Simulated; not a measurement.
# YSnCu2S4Se, r2SCAN: a self-consistent calculation at fixed positions

Program: an electronic-structure code (development build), plane waves with its own PAW datasets. The cell is a crystal's, with a point defect. It was generated, and needn't be a real material.

## Input

Lengths are in Å, energies in eV and positions fractional. Keys for the starting density, mixing and convergence are left out.

```yaml
crystal:
  lattice:
    - [0.028501, 5.813911, 0.164473]
    - [6.149579, 0.028501, -0.045413]
    - [3.133642, 2.75967, -5.762501]
  atoms:
    - { symbol: "Y", position: [0.00308, 0.997272, 0.998023] }
    - { symbol: Sn, position: [0.463449, 0.488919, 0.00465] }
    - { symbol: Cu, position: [0.263861, 0.745821, 0.497246] }
    - { symbol: Cu, position: [0.755729, 0.256562, 0.491752] }
    - { symbol: S, position: [0.384587, 0.385179, 0.733355] }
    - { symbol: S, position: [0.60906, 0.115909, 0.270315] }
    - { symbol: S, position: [0.889689, 0.909145, 0.717174] }
    - { symbol: S, position: [0.108145, 0.607256, 0.271112] }
    - { symbol: Se, position: [0.814434, 0.393772, 0.725156] }
kpoints:
  mp_grid: { grid: [4, 4, 3], shift: [0.0, 0.5, 0.5] }
magnetization:
  spin_polarized: false
scf:
  occupations: { method: fermi_dirac }
  lower_state_search: "off"
hamiltonian:
  pseudopotentials: { kind: paw }
  xc: r2scan
basis:
  ecutwfc: 500
```

## Result

- Free energy: -32265.6071 eV per cell, -3585.0675 eV per atom (its zero depends on the PAW datasets)
- Energy extrapolated to zero smearing: -32265.5402 eV per cell
- Valence electrons: 103
- k-points at the start of the run: 24
- Spin: not polarised

Electrons near each atom are the smooth valence density's integral over a sphere (radii in Å: Y 1.40, Sn 1.40, Cu 1.40, S 1.32, Se 1.40). The spheres may overlap, only waves up to 11 Å⁻¹ are summed, and the values aren't ionic charges.

| Atom | Electrons |
|---|---|
| Y 1 | 8.90 |
| Sn 2 | 12.24 |
| Cu 3 | 18.27 |
| Cu 4 | 18.57 |
| S 5 | 5.46 |
| S 6 | 5.35 |
| S 7 | 5.34 |
| S 8 | 5.41 |
| Se 9 | 15.24 |

Long-wave Fourier components of the smooth valence density, as its integral over the cell times exp(-iG·r), in electrons:

| h k l | d, Å | Re | Im |
|---|---|---|---|
| 0 0 1 | 5.815 | -19.8 | 12.7 |
| 0 1 1 | 5.471 | 7.65 | -9.36 |
| 0 1 0 | 5.401 | -14.9 | -10.0 |
| 1 0 0 | 5.316 | 1.95 | 10.1 |
| 1 0 1 | 5.082 | -15.0 | 1.04 |
| 1 1 1 | 4.243 | -3.81 | 10.1 |
| 1 -1 0 | 4.200 | -26.9 | -2.60 |
| 1 -1 -1 | 3.491 | 42.1 | -3.38 |
| 1 1 0 | 3.478 | 48.8 | 1.98 |
| 1 1 2 | 3.379 | 38.9 | -0.62 |
| 1 -1 1 | 3.325 | 51.1 | 3.58 |
| 1 0 -1 | 3.311 | 7.10 | -8.78 |
| 0 1 2 | 3.302 | 3.84 | 9.68 |
| 0 1 -1 | 3.256 | -7.58 | 8.55 |

This state isn't known to be the ground state.
